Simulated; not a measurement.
# In4Au2Ca2, a composed functional: a self-consistent calculation at fixed positions

Program: an electronic-structure code (development build), plane waves with its own PAW datasets. The cell is strained, with displaced atoms. It was generated, and needn't be a real material.

## Input

Lengths are in Å, energies in eV and positions fractional. Keys for the starting density, mixing and convergence are left out.

```yaml
crystal:
  lattice:
    - [4.470939, -0.054389, 0.079212]
    - [2.299519, -5.333319, 0.103069]
    - [-0.131864, 0.089714, -7.573542]
  atoms:
    - { symbol: In, position: [0.373229, 0.265195, 0.946524] }
    - { symbol: In, position: [0.658877, 0.724594, 0.437544] }
    - { symbol: In, position: [0.641002, 0.722495, 0.051124] }
    - { symbol: In, position: [0.338767, 0.265834, 0.545487] }
    - { symbol: Au, position: [0.785641, 0.432989, 0.753963] }
    - { symbol: Au, position: [0.237064, 0.570944, 0.251216] }
    - { symbol: Ca, position: [0.06179, 0.851679, 0.750265] }
    - { symbol: Ca, position: [0.941642, 0.147833, 0.235607] }
kpoints:
  mp_grid: { grid: [3, 2, 2], shift: [0, 0, 0] }
magnetization:
  spin_polarized: false
scf:
  occupations: { method: fermi_dirac, width: 0.0188 }
hamiltonian:
  pseudopotentials: { kind: paw }
  xc: { preset: r2scan0, exx: 0.229 }
basis:
  ecutwfc: 500
```

## Result

The hybrid ran on the mesh above. Its free energy and density were then corrected to a 5×4×3 mesh, by adding the change that an r2SCAN run showed between the two meshes.

- Free energy: -52416.0263 eV per cell, -6552.0033 eV per atom (its zero depends on the PAW datasets)
- Valence electrons: 110
- k-points at the start of the run: 8
- Spin: not polarised

Electrons near each atom are the smooth valence density's integral over a sphere (radii in Å: In 1.40, Au 1.40, Ca 1.40). The spheres may overlap, only waves up to 11 Å⁻¹ are summed, and the values aren't ionic charges.

| Atom | Electrons |
|---|---|
| In 1 | 11.56 |
| In 2 | 11.57 |
| In 3 | 11.59 |
| In 4 | 11.54 |
| Au 5 | 18.02 |
| Au 6 | 18.05 |
| Ca 7 | 8.41 |
| Ca 8 | 8.43 |

Long-wave Fourier components of the smooth valence density, as its integral over the cell times exp(-iG·r), in electrons:

| h k l | d, Å | Re | Im |
|---|---|---|---|
| 0 0 1 | 7.569 | 1.22 | -0.98 |
| 0 1 0 | 5.304 | -25.5 | 0.18 |
| 0 1 -1 | 4.392 | -13.8 | -0.74 |
| 0 1 1 | 4.297 | 13.7 | 0.03 |
| 1 1 0 | 4.153 | -7.09 | -1.27 |
| 1 0 0 | 4.083 | -5.52 | 0.04 |
| 0 0 2 | 3.784 | -12.7 | 1.44 |
| 1 1 -1 | 3.706 | -8.98 | 1.22 |
| 1 0 -1 | 3.628 | 11.4 | -0.64 |
| 1 1 1 | 3.579 | 13.6 | -2.03 |
| 1 0 1 | 3.560 | -14.4 | 3.58 |
| 0 1 -2 | 3.115 | 12.9 | 0.08 |
| 0 1 2 | 3.047 | 10.9 | -2.76 |
| 1 1 -2 | 2.857 | -30.3 | 2.18 |

This state isn't known to be the ground state.
